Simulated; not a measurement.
# Rh6CeAs4, r2SCAN: a self-consistent calculation at fixed positions

Program: an electronic-structure code (development build), plane waves with its own PAW datasets. The cell is a known structure type with other elements put in, at an estimated volume. It was generated, and needn't be a real material.

## Input

Lengths are in Å, energies in eV and positions fractional. Keys for the starting density, mixing and convergence are left out.

```yaml
crystal:
  lattice:
    - [7.344432, 0.0, 0.0]
    - [-3.672216, 6.360466, 0.0]
    - [0.0, 0.0, 3.829793]
  atoms:
    - { symbol: Rh, position: [0.535, 0.465, 0.0] }
    - { symbol: Rh, position: [0.93, 0.465, 0.0] }
    - { symbol: Rh, position: [0.535, 0.07, 0.0] }
    - { symbol: Ce, position: [0.0, 0.0, 0.0] }
    - { symbol: As, position: [0.812, 0.188, 0.5] }
    - { symbol: As, position: [0.376, 0.188, 0.5] }
    - { symbol: As, position: [0.812, 0.624, 0.5] }
    - { symbol: As, position: [0.3333, 0.6667, 0.0] }
    - { symbol: Rh, position: [0.2002, 0.7998, 0.5] }
    - { symbol: Rh, position: [0.5996, 0.7998, 0.5] }
    - { symbol: Rh, position: [0.2002, 0.4004, 0.5] }
kpoints:
  mp_grid: { grid: [3, 3, 5], shift: [0.0, 0.0, 0.5] }
magnetization:
  spin_polarized: false
scf:
  occupations: { method: fermi_dirac }
  lower_state_search: standard
hamiltonian:
  pseudopotentials: { kind: paw }
  xc: r2scan
basis:
  ecutwfc: 500
```

## Result

- Free energy: -64547.6290 eV per cell, -5867.9663 eV per atom (its zero depends on the PAW datasets)
- Energy extrapolated to zero smearing: -64547.4466 eV per cell
- Valence electrons: 174
- k-points at the start of the run: 12
- Spin: not polarised

Electrons near each atom are the smooth valence density's integral over a sphere (radii in Å: Rh 1.40, Ce 1.40, As 1.40). The spheres may overlap, only waves up to 11 Å⁻¹ are summed, and the values aren't ionic charges.

| Atom | Electrons |
|---|---|
| Rh 1 | 16.33 |
| Rh 2 | 16.33 |
| Rh 3 | 16.33 |
| Ce 4 | 9.32 |
| As 5 | 14.39 |
| As 6 | 14.39 |
| As 7 | 14.39 |
| As 8 | 14.51 |
| Rh 9 | 16.44 |
| Rh 10 | 16.44 |
| Rh 11 | 16.44 |

Long-wave Fourier components of the smooth valence density, as its integral over the cell times exp(-iG·r), in electrons:

| h k l | d, Å | Re | Im |
|---|---|---|---|
| 0 1 0 | 6.361 | -15.6 | 3.11 |
| 1 0 0 | 6.361 | -15.6 | -3.11 |
| 1 -1 0 | 6.361 | -15.6 | 3.10 |
| 0 0 1 | 3.830 | -16.7 | 0.00 |
| 1 1 0 | 3.672 | -7.00 | 0.00 |
| 1 -2 0 | 3.672 | -7.00 | 0.01 |
| 2 -1 0 | 3.672 | -7.00 | 0.01 |
| 0 1 1 | 3.281 | -10.5 | -3.75 |
| 0 1 -1 | 3.281 | -10.5 | -3.75 |
| 1 0 1 | 3.281 | -10.5 | 3.75 |
| 1 0 -1 | 3.281 | -10.5 | 3.75 |
| 1 -1 1 | 3.281 | -10.5 | -3.75 |
| 1 -1 -1 | 3.281 | -10.5 | -3.75 |
| 0 2 0 | 3.180 | -2.15 | -9.15 |

This state isn't known to be the ground state.
